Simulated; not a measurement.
# Sb2F6, PBEsol: a self-consistent calculation at fixed positions

Program: an electronic-structure code (development build), plane waves with its own PAW datasets. The cell is strained, with displaced atoms. It was generated, and needn't be a real material. It carries a charge of -1 e.

## Input

Lengths are in Å, energies in eV and positions fractional. Keys for the starting density, mixing and convergence are left out.

```yaml
crystal:
  lattice:
    - [2.474798, 3.662498, -0.034195]
    - [2.372454, -3.594588, 0.017041]
    - [0.025159, 0.049863, -7.04749]
  atoms:
    - { symbol: Sb, position: [0.201151, 0.742729, 0.739101], spin: 0.125 }
    - { symbol: Sb, position: [0.799041, 0.203108, 0.243968], spin: 0.125 }
    - { symbol: F, position: [0.580341, 0.713485, 0.746109], spin: 0.125 }
    - { symbol: F, position: [0.703368, 0.602405, 0.253052], spin: 0.125 }
    - { symbol: F, position: [0.038517, 0.418773, 0.922933], spin: 0.125 }
    - { symbol: F, position: [0.013095, 0.41707, 0.577262], spin: 0.125 }
    - { symbol: F, position: [0.438466, 0.016285, 0.053434], spin: 0.125 }
    - { symbol: F, position: [0.436033, 0.028304, 0.425371], spin: 0.125 }
kpoints:
  mp_grid: { grid: [5, 5, 3], shift: [0.5, 0.0, 0.0] }
magnetization:
  spin_polarized: true
scf:
  occupations: { method: fermi_dirac, width: 0.0281 }
hamiltonian:
  pseudopotentials: { kind: paw }
  xc: pbesol
basis:
  ecutwfc: 420
total_charge: -1.0
```

## Result

- Free energy: -17609.8211 eV per cell, -2201.2276 eV per atom (its zero depends on the PAW datasets)
- Energy extrapolated to zero smearing: -17609.8173 eV per cell
- Valence electrons: 73
- k-points at the start of the run: 38
- Spin: collinear
- Total spin moment of the cell: about 0.8 μB

Electrons near each atom are the smooth valence density's integral over a sphere (radii in Å: Sb 1.40, F 0.96). The spheres may overlap, only waves up to 11 Å⁻¹ are summed, and the values aren't ionic charges. The spin moments are the program's own, from other spheres that don't overlap.

| Atom | Electrons | Spin moment, μB |
|---|---|---|
| Sb 1 | 14.68 | 0.01 |
| Sb 2 | 13.51 | 0.06 |
| F 3 | 6.88 | 0.01 |
| F 4 | 6.76 | 0.03 |
| F 5 | 6.81 | 0.02 |
| F 6 | 6.87 | 0.02 |
| F 7 | 6.73 | 0.03 |
| F 8 | 6.75 | 0.02 |

Long-wave Fourier components of the smooth valence density, as the integral over the cell of the density times exp(-iG·r), in electrons:

| h k l | d, Å | Re | Im |
|---|---|---|---|
| 0 0 1 | 7.047 | -0.30 | 0.88 |
| 1 0 0 | 4.083 | 0.27 | 2.03 |
| 0 1 0 | 3.978 | -1.94 | 2.25 |
| 1 -1 0 | 3.627 | -28.4 | 5.28 |
| 1 0 1 | 3.554 | 20.4 | 6.06 |
| 0 0 2 | 3.523 | -16.6 | -1.06 |
| 1 0 -1 | 3.512 | -21.0 | -6.11 |
| 0 1 -1 | 3.467 | 19.8 | 8.17 |
| 0 1 1 | 3.461 | -18.6 | -9.79 |
| 1 -1 1 | 3.244 | -5.08 | -1.21 |
| 1 -1 -1 | 3.207 | 5.27 | 3.57 |
| 1 0 2 | 2.686 | 0.64 | -12.3 |
| 1 0 -2 | 2.650 | -0.42 | -9.54 |
| 0 1 -2 | 2.640 | 4.04 | -12.6 |

This state isn't known to be the ground state.
